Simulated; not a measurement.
# BRh3Ho, PBE: a self-consistent calculation at fixed positions

Program: an electronic-structure code (development build), plane waves with its own PAW datasets. The cell matches entry 1511185 of the Crystallography Open Database, at 0.983 times its volume per atom.

## Input

Lengths are in Å, energies in eV and positions fractional. Keys for the starting density, mixing and convergence are left out.

```yaml
crystal:
  lattice:
    - [4.135764, 0.0, 0.0]
    - [0.0, 4.135764, 0.0]
    - [0.0, 0.0, 4.135764]
  atoms:
    - { symbol: B, position: [0.5, 0.5, 0.5] }
    - { symbol: Rh, position: [0.0, 0.5, 0.5] }
    - { symbol: Rh, position: [0.5, 0.0, 0.5] }
    - { symbol: Rh, position: [0.5, 0.5, 0.0] }
    - { symbol: Ho, position: [0.0, 0.0, 0.0] }
kpoints:
  mp_grid: { grid: [4, 4, 4], shift: [0.5, 0.5, 0.5] }
magnetization:
  spin_polarized: false
scf:
  occupations: { method: fermi_dirac }
  lower_state_search: "off"
hamiltonian:
  pseudopotentials: { kind: paw }
  xc: pbe
basis:
  ecutwfc: 420
```

## Result

- Free energy: -30684.5913 eV per cell, -6136.9183 eV per atom (its zero depends on the PAW datasets)
- Energy extrapolated to zero smearing: -30684.1795 eV per cell
- Valence electrons: 75
- k-points at the start of the run: 4
- Spin: not polarised

Electrons near each atom are the smooth valence density's integral over a sphere (radii in Å: B 1.15, Rh 1.40, Ho 1.40). The spheres may overlap, only waves up to 11 Å⁻¹ are summed, and the values aren't ionic charges.

| Atom | Electrons |
|---|---|
| B 1 | 3.56 |
| Rh 2 | 16.54 |
| Rh 3 | 16.54 |
| Rh 4 | 16.54 |
| Ho 5 | 19.10 |

Long-wave Fourier components of the smooth valence density, as its integral over the cell times exp(-iG·r), in electrons:

| h k l | d, Å | Re | Im |
|---|---|---|---|
| 0 0 1 | 4.136 | 1.10 | 0.00 |
| 0 1 0 | 4.136 | 1.10 | 0.00 |
| 1 0 0 | 4.136 | 1.10 | 0.00 |
| 0 1 1 | 2.924 | 4.12 | 0.00 |
| 0 1 -1 | 2.924 | 4.12 | 0.00 |
| 1 0 1 | 2.924 | 4.12 | 0.00 |
| 1 0 -1 | 2.924 | 4.12 | 0.00 |
| 1 1 0 | 2.924 | 4.12 | 0.00 |
| 1 -1 0 | 2.924 | 4.12 | 0.00 |
| 1 1 1 | 2.388 | 35.8 | 0.00 |
| 1 1 -1 | 2.388 | 35.8 | 0.00 |
| 1 -1 1 | 2.388 | 35.8 | 0.00 |
| 1 -1 -1 | 2.388 | 35.8 | 0.00 |
| 0 0 2 | 2.068 | 31.3 | 0.00 |

This state isn't known to be the ground state.
